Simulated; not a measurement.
# Cd2Au2, PBE0: a self-consistent calculation at fixed positions

Program: an electronic-structure code (development build), plane waves with its own PAW datasets. The cell is strained, with displaced atoms. It was generated, and needn't be a real material.

## Input

Lengths are in Å, energies in eV and positions fractional. Keys for the starting density, mixing and convergence are left out.

```yaml
crystal:
  lattice:
    - [4.759338, -0.005308, 0.039352]
    - [-0.003514, 3.095002, -0.012725]
    - [0.040177, -0.019625, 5.048172]
  atoms:
    - { symbol: Cd, position: [0.269209, 0.003352, 0.303915] }
    - { symbol: Cd, position: [0.762664, 0.051731, 0.701947] }
    - { symbol: Au, position: [0.183419, 0.493261, 0.82986] }
    - { symbol: Au, position: [0.767793, 0.449268, 0.230765] }
kpoints:
  mp_grid: { grid: [2, 4, 2], shift: [0, 0, 0] }
magnetization:
  spin_polarized: false
scf:
  occupations: { method: cold, width: 0.0481 }
hamiltonian:
  pseudopotentials: { kind: paw }
  xc: pbe0
basis:
  ecutwfc: 420
```

## Result

The hybrid ran on the mesh above. Its free energy and density were then corrected to a 4×6×4 mesh, by adding the change that a PBE run showed between the two meshes.

- Free energy: -42814.0999 eV per cell, -10703.5250 eV per atom (its zero depends on the PAW datasets)
- Valence electrons: 78
- k-points at the start of the run: 12
- Spin: not polarised

Electrons near each atom are the smooth valence density's integral over a sphere (radii in Å: Cd 1.40, Au 1.40). The spheres may overlap, only waves up to 11 Å⁻¹ are summed, and the values aren't ionic charges.

| Atom | Electrons |
|---|---|
| Cd 1 | 18.80 |
| Cd 2 | 18.90 |
| Au 3 | 17.94 |
| Au 4 | 17.92 |

Long-wave Fourier components of the smooth valence density, as its integral over the cell times exp(-iG·r), in electrons:

| h k l | d, Å | Re | Im |
|---|---|---|---|
| 0 0 1 | 5.048 | -1.22 | -1.65 |
| 1 0 0 | 4.759 | 7.35 | 1.32 |
| 1 0 1 | 3.491 | -1.19 | 2.32 |
| 1 0 -1 | 3.435 | 7.20 | -9.71 |
| 0 1 0 | 3.095 | 3.24 | -9.02 |
| 0 1 -1 | 2.648 | -14.3 | 0.45 |
| 0 1 1 | 2.629 | -12.9 | 0.86 |
| 1 -1 0 | 2.597 | -12.1 | -0.09 |
| 1 1 0 | 2.592 | 0.63 | -1.70 |
| 0 0 2 | 2.524 | -33.6 | 6.64 |
| 2 0 0 | 2.379 | -36.8 | -0.32 |
| 1 -1 1 | 2.324 | -36.4 | 2.76 |
| 1 1 1 | 2.308 | -37.4 | 3.65 |
| 1 1 -1 | 2.304 | 32.5 | 3.03 |

This state isn't known to be the ground state.
